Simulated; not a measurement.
# Ga8Tb4, r2SCAN: a self-consistent calculation at fixed positions

Program: an electronic-structure code (development build), plane waves with its own PAW datasets. The cell is strained, with displaced atoms. It was generated, and needn't be a real material.

## Input

Lengths are in Å, energies in eV and positions fractional. Keys for the starting density, mixing and convergence are left out.

```yaml
crystal:
  lattice:
    - [2.140718, 3.568289, -4.195649]
    - [-2.260388, 3.501163, 4.072834]
    - [6.04527, 3.36298, 3.814354]
  atoms:
    - { symbol: Ga, position: [0.551259, 0.183717, 0.881871] }
    - { symbol: Ga, position: [0.04564, 0.435865, 0.117198] }
    - { symbol: Ga, position: [0.569652, 0.6826, 0.409244] }
    - { symbol: Ga, position: [0.062477, 0.929367, 0.631355] }
    - { symbol: Ga, position: [0.929679, 0.110952, 0.370932] }
    - { symbol: Ga, position: [0.386217, 0.296151, 0.623732] }
    - { symbol: Ga, position: [0.920217, 0.547821, 0.847449] }
    - { symbol: Ga, position: [0.413485, 0.806395, 0.115627] }
    - { symbol: Tb, position: [0.017948, 0.979385, 0.005066] }
    - { symbol: Tb, position: [0.99231, 0.490732, 0.475384] }
    - { symbol: Tb, position: [0.524411, 0.753232, 0.722994] }
    - { symbol: Tb, position: [0.551465, 0.270128, 0.234353] }
kpoints:
  mp_grid: { grid: [4, 4, 3], shift: [0.5, 0.0, 0.0] }
magnetization:
  spin_polarized: false
scf:
  occupations: { method: fermi_dirac }
  lower_state_search: standard
hamiltonian:
  pseudopotentials: { kind: paw }
  xc: r2scan
basis:
  ecutwfc: 500
```

## Result

- Free energy: -70132.3789 eV per cell, -5844.3649 eV per atom (its zero depends on the PAW datasets)
- Energy extrapolated to zero smearing: -70132.1233 eV per cell
- Valence electrons: 180
- k-points at the start of the run: 24
- Spin: not polarised

Electrons near each atom are the smooth valence density's integral over a sphere (radii in Å: Ga 1.40, Tb 1.40). The spheres may overlap, only waves up to 11 Å⁻¹ are summed, and the values aren't ionic charges.

| Atom | Electrons |
|---|---|
| Ga 1 | 12.47 |
| Ga 2 | 12.63 |
| Ga 3 | 12.46 |
| Ga 4 | 12.49 |
| Ga 5 | 12.63 |
| Ga 6 | 12.50 |
| Ga 7 | 12.54 |
| Ga 8 | 12.36 |
| Tb 9 | 16.80 |
| Tb 10 | 16.92 |
| Tb 11 | 16.88 |
| Tb 12 | 16.84 |

Long-wave Fourier components of the smooth valence density, as its integral over the cell times exp(-iG·r), in electrons:

| h k l | d, Å | Re | Im |
|---|---|---|---|
| 0 0 1 | 7.205 | -2.50 | 0.64 |
| 1 0 0 | 5.427 | 3.16 | 4.31 |
| 0 1 1 | 5.239 | -1.90 | 2.76 |
| 0 1 0 | 5.207 | -3.50 | -2.54 |
| 1 0 1 | 5.128 | 4.66 | -6.11 |
| 1 -1 0 | 4.670 | -3.98 | -2.38 |
| 1 -1 -1 | 4.062 | -28.4 | -21.0 |
| 1 0 -1 | 3.823 | -3.42 | 0.87 |
| 1 -1 1 | 3.789 | -2.36 | -0.10 |
| 0 1 2 | 3.663 | 9.01 | -2.13 |
| 0 1 -1 | 3.631 | 27.9 | -4.99 |
| 0 0 2 | 3.602 | 3.04 | -5.19 |
| 1 1 1 | 3.532 | 1.72 | -5.77 |
| 1 0 2 | 3.521 | 7.52 | -0.57 |

This state isn't known to be the ground state.
